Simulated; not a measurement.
# Cd4P6Br2, a composed functional: a self-consistent calculation at fixed positions

Program: an electronic-structure code (development build), plane waves with its own PAW datasets. The cell is a slab in vacuum. It was generated, and needn't be a real material.

## Input

Lengths are in Å, energies in eV and positions fractional. Keys for the starting density, mixing and convergence are left out.

```yaml
crystal:
  lattice:
    - [7.596101, 0.0, 0.0]
    - [0.529492, 6.320555, 0.0]
    - [0.0, 0.0, 22.85932974]
  atoms:
    - { symbol: Cd, position: [0.067884, 0.064158, 0.56364874] }
    - { symbol: Cd, position: [0.501165, 0.846456, 0.37183942] }
    - { symbol: Cd, position: [0.929703, 0.589109, 0.43993511] }
    - { symbol: Cd, position: [0.497352, 0.266628, 0.50586174] }
    - { symbol: P, position: [0.782662, 0.013174, 0.62816058] }
    - { symbol: P, position: [0.207314, 0.117092, 0.38963098] }
    - { symbol: P, position: [0.004638, 0.989096, 0.45196809] }
    - { symbol: P, position: [0.597127, 0.327978, 0.61639181] }
    - { symbol: P, position: [0.20077, 0.448772, 0.42880108] }
    - { symbol: P, position: [0.70045, 0.285733, 0.45005381] }
    - { symbol: Br, position: [0.000348, 0.515566, 0.56736344] }
    - { symbol: Br, position: [0.505402, 0.781098, 0.48955418] }
kpoints:
  mp_grid: { grid: [3, 3, 1], shift: [0.0, 0.5, 0.0] }
magnetization:
  spin_polarized: false
scf:
  occupations: { method: fermi_dirac }
  lower_state_search: "off"
hamiltonian:
  pseudopotentials: { kind: paw }
  xc: { exchange: r2scan, correlation: pbesol }
efield:
  axis: 3
  dipole_correction: true
  amplitude: 0.175
basis:
  ecutwfc: 500
```

## Result

- Free energy: -43267.3937 eV per cell, -3605.6161 eV per atom (its zero depends on the PAW datasets)
- Energy extrapolated to zero smearing: -43267.2565 eV per cell
- Valence electrons: 124
- k-points at the start of the run: 5
- Spin: not polarised

Electrons near each atom are the smooth valence density's integral over a sphere (radii in Å: Cd 1.40, P 1.39, Br 1.40). The spheres may overlap, only waves up to 11 Å⁻¹ are summed, and the values aren't ionic charges.

| Atom | Electrons |
|---|---|
| Cd 1 | 18.54 |
| Cd 2 | 18.51 |
| Cd 3 | 18.86 |
| Cd 4 | 19.00 |
| P 5 | 4.05 |
| P 6 | 4.39 |
| P 7 | 4.29 |
| P 8 | 4.02 |
| P 9 | 4.56 |
| P 10 | 4.75 |
| Br 11 | 6.06 |
| Br 12 | 6.08 |

Long-wave Fourier components of the smooth valence density, as its integral over the cell times exp(-iG·r), in electrons:

| h k l | d, Å | Re | Im |
|---|---|---|---|
| 0 0 1 | 22.859 | -108 | -12.2 |
| 0 0 2 | 11.430 | 68.7 | 17.6 |
| 0 0 3 | 7.620 | -25.4 | -13.7 |
| 1 0 0 | 7.570 | -0.60 | 2.72 |
| 1 0 1 | 7.186 | -3.83 | 10.1 |
| 1 0 -1 | 7.186 | -0.34 | -14.0 |
| 0 1 0 | 6.321 | 9.08 | -5.72 |
| 1 0 2 | 6.311 | 6.90 | -16.0 |
| 1 0 -2 | 6.311 | 6.95 | 16.8 |
| 0 1 1 | 6.092 | 11.6 | 10.9 |
| 0 1 -1 | 6.092 | -21.6 | 5.83 |
| 0 0 4 | 5.715 | -4.02 | 3.63 |
| 0 1 2 | 5.531 | -29.2 | -22.0 |
| 0 1 -2 | 5.531 | 21.0 | -6.73 |

This state isn't known to be the ground state.
